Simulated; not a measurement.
# C6N2Br2, PBE with spin-orbit coupling: a self-consistent calculation at fixed positions

Program: an electronic-structure code (development build), plane waves with its own PAW datasets. The cell matches entry 7155755 of the Crystallography Open Database, at 0.986 times its volume per atom.

## Input

Lengths are in Å, energies in eV and positions fractional. Keys for the starting density, mixing and convergence are left out.

```yaml
crystal:
  lattice:
    - [5.071564, 0.0, 0.0]
    - [0.0, 6.145004, 0.0]
    - [-0.617049, 0.0, 6.144058]
  atoms:
    - { symbol: C, position: [0.0347, 0.25, 0.7405] }
    - { symbol: C, position: [0.9653, 0.75, 0.2595] }
    - { symbol: C, position: [0.8902, 0.25, 0.8805] }
    - { symbol: C, position: [0.1098, 0.75, 0.1195] }
    - { symbol: C, position: [0.7189, 0.25, 0.039] }
    - { symbol: C, position: [0.2811, 0.75, 0.961] }
    - { symbol: "N", position: [0.5766, 0.25, 0.1721] }
    - { symbol: "N", position: [0.4234, 0.75, 0.8279] }
    - { symbol: Br, position: [0.24708, 0.25, 0.52785] }
    - { symbol: Br, position: [0.75292, 0.75, 0.47215] }
kpoints:
  mp_grid: { grid: [4, 3, 3], shift: [0.0, 0.0, 0.5] }
magnetization:
  noncollinear: true
  spin_orbit: true
scf:
  occupations: { method: fermi_dirac }
hamiltonian:
  pseudopotentials: { kind: paw_fr }
  xc: pbe
basis:
  ecutwfc: 420
```

## Result

- Free energy: -7832.8455 eV per cell, -783.2846 eV per atom (its zero depends on the PAW datasets)
- Energy extrapolated to zero smearing: -7832.8455 eV per cell
- Valence electrons: 48
- k-points at the start of the run: 14
- Spin: spinor wavefunctions, with every site's spin moment under 0.01 μB

Electrons near each atom are the smooth valence density's integral over a sphere (radii in Å: C 1.06, N 1.02, Br 1.40). The spheres may overlap, only waves up to 11 Å⁻¹ are summed, and the values aren't ionic charges.

| Atom | Electrons |
|---|---|
| C 1 | 4.51 |
| C 2 | 4.51 |
| C 3 | 4.79 |
| C 4 | 4.79 |
| C 5 | 5.05 |
| C 6 | 5.05 |
| N 7 | 5.29 |
| N 8 | 5.29 |
| Br 9 | 6.26 |
| Br 10 | 6.26 |

Long-wave Fourier components of the smooth valence density, as the integral over the cell of the density times exp(-iG·r), in electrons:

| h k l | d, Å | Re | Im |
|---|---|---|---|
| 0 0 1 | 6.144 | 4.63 | 0.00 |
| 1 0 0 | 5.046 | 2.56 | 0.00 |
| 0 1 1 | 4.345 | 2.97 | 0.00 |
| 0 1 -1 | 4.345 | -2.97 | 0.00 |
| 1 0 -1 | 4.106 | -6.38 | 0.00 |
| 1 1 0 | 3.900 | 3.51 | 0.00 |
| 1 -1 0 | 3.900 | -3.51 | 0.00 |
| 1 0 1 | 3.721 | 2.94 | 0.00 |
| 1 1 -1 | 3.414 | 1.61 | 0.00 |
| 1 -1 -1 | 3.414 | -1.61 | 0.00 |
| 1 1 1 | 3.183 | 27.3 | 0.00 |
| 1 -1 1 | 3.183 | -27.3 | 0.00 |
| 0 2 0 | 3.072 | -26.5 | 0.00 |
| 0 0 2 | 3.072 | 1.17 | 0.00 |

This state isn't known to be the ground state.
